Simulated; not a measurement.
# SeBr2Cl6, a composed functional: a self-consistent calculation at fixed positions

Program: an electronic-structure code (development build), plane waves with its own PAW datasets. The cell is a known structure type with other elements put in, at an estimated volume. It was generated, and needn't be a real material.

## Input

Lengths are in Å, energies in eV and positions fractional. Keys for the starting density, mixing and convergence are left out.

```yaml
crystal:
  lattice:
    - [0.0, 5.037485, 5.037485]
    - [5.037485, 0.0, 5.037485]
    - [5.037485, 5.037485, 0.0]
  atoms:
    - { symbol: Se, position: [0.0, 0.0, 0.0] }
    - { symbol: Br, position: [0.25, 0.25, 0.25] }
    - { symbol: Br, position: [0.75, 0.75, 0.75] }
    - { symbol: Cl, position: [0.765, 0.235, 0.235] }
    - { symbol: Cl, position: [0.235, 0.765, 0.235] }
    - { symbol: Cl, position: [0.235, 0.765, 0.765] }
    - { symbol: Cl, position: [0.765, 0.235, 0.765] }
    - { symbol: Cl, position: [0.235, 0.235, 0.765] }
    - { symbol: Cl, position: [0.765, 0.765, 0.235] }
kpoints:
  mp_grid: { grid: [2, 2, 2], shift: [0, 0, 0] }
magnetization:
  spin_polarized: false
scf:
  occupations: { method: fermi_dirac, width: 0.0258 }
hamiltonian:
  pseudopotentials: { kind: paw }
  xc:
    exchange: pbe
    correlation: pbe
    exx: { coeff: 0.381, omega: 0.307 }
basis:
  ecutwfc: 420
```

## Result

The hybrid ran on the mesh above. Its free energy and density were then corrected to a 3×3×3 mesh, by adding the change that a PBE run showed between the two meshes.

- Free energy: -17519.9693 eV per cell, -1946.6633 eV per atom (its zero depends on the PAW datasets)
- Valence electrons: 72
- k-points at the start of the run: 3
- Spin: not polarised

Electrons near each atom are the smooth valence density's integral over a sphere (radii in Å: Se 1.40, Br 1.40, Cl 1.28). The spheres may overlap, only waves up to 11 Å⁻¹ are summed, and the values aren't ionic charges.

| Atom | Electrons |
|---|---|
| Se 1 | 14.89 |
| Br 2 | 5.69 |
| Br 3 | 5.69 |
| Cl 4 | 6.08 |
| Cl 5 | 6.08 |
| Cl 6 | 6.08 |
| Cl 7 | 6.08 |
| Cl 8 | 6.08 |
| Cl 9 | 6.08 |

Long-wave Fourier components of the smooth valence density, as its integral over the cell times exp(-iG·r), in electrons:

| h k l | d, Å | Re | Im |
|---|---|---|---|
| 0 0 1 | 5.817 | 17.2 | 0.00 |
| 0 1 0 | 5.817 | 17.2 | 0.00 |
| 1 0 0 | 5.817 | 17.2 | 0.00 |
| 1 1 1 | 5.817 | 17.2 | 0.00 |
| 0 1 1 | 5.037 | 14.1 | 0.00 |
| 1 0 1 | 5.037 | 14.1 | 0.00 |
| 1 1 0 | 5.037 | 14.1 | 0.00 |
| 0 1 -1 | 3.562 | 10.5 | 0.00 |
| 1 0 -1 | 3.562 | 10.5 | 0.00 |
| 1 1 2 | 3.562 | 10.5 | 0.00 |
| 1 2 1 | 3.562 | 10.5 | 0.00 |
| 1 -1 0 | 3.562 | 10.5 | 0.00 |
| 2 1 1 | 3.562 | 10.5 | 0.00 |
| 0 1 2 | 3.038 | 9.97 | 0.00 |

This state isn't known to be the ground state.
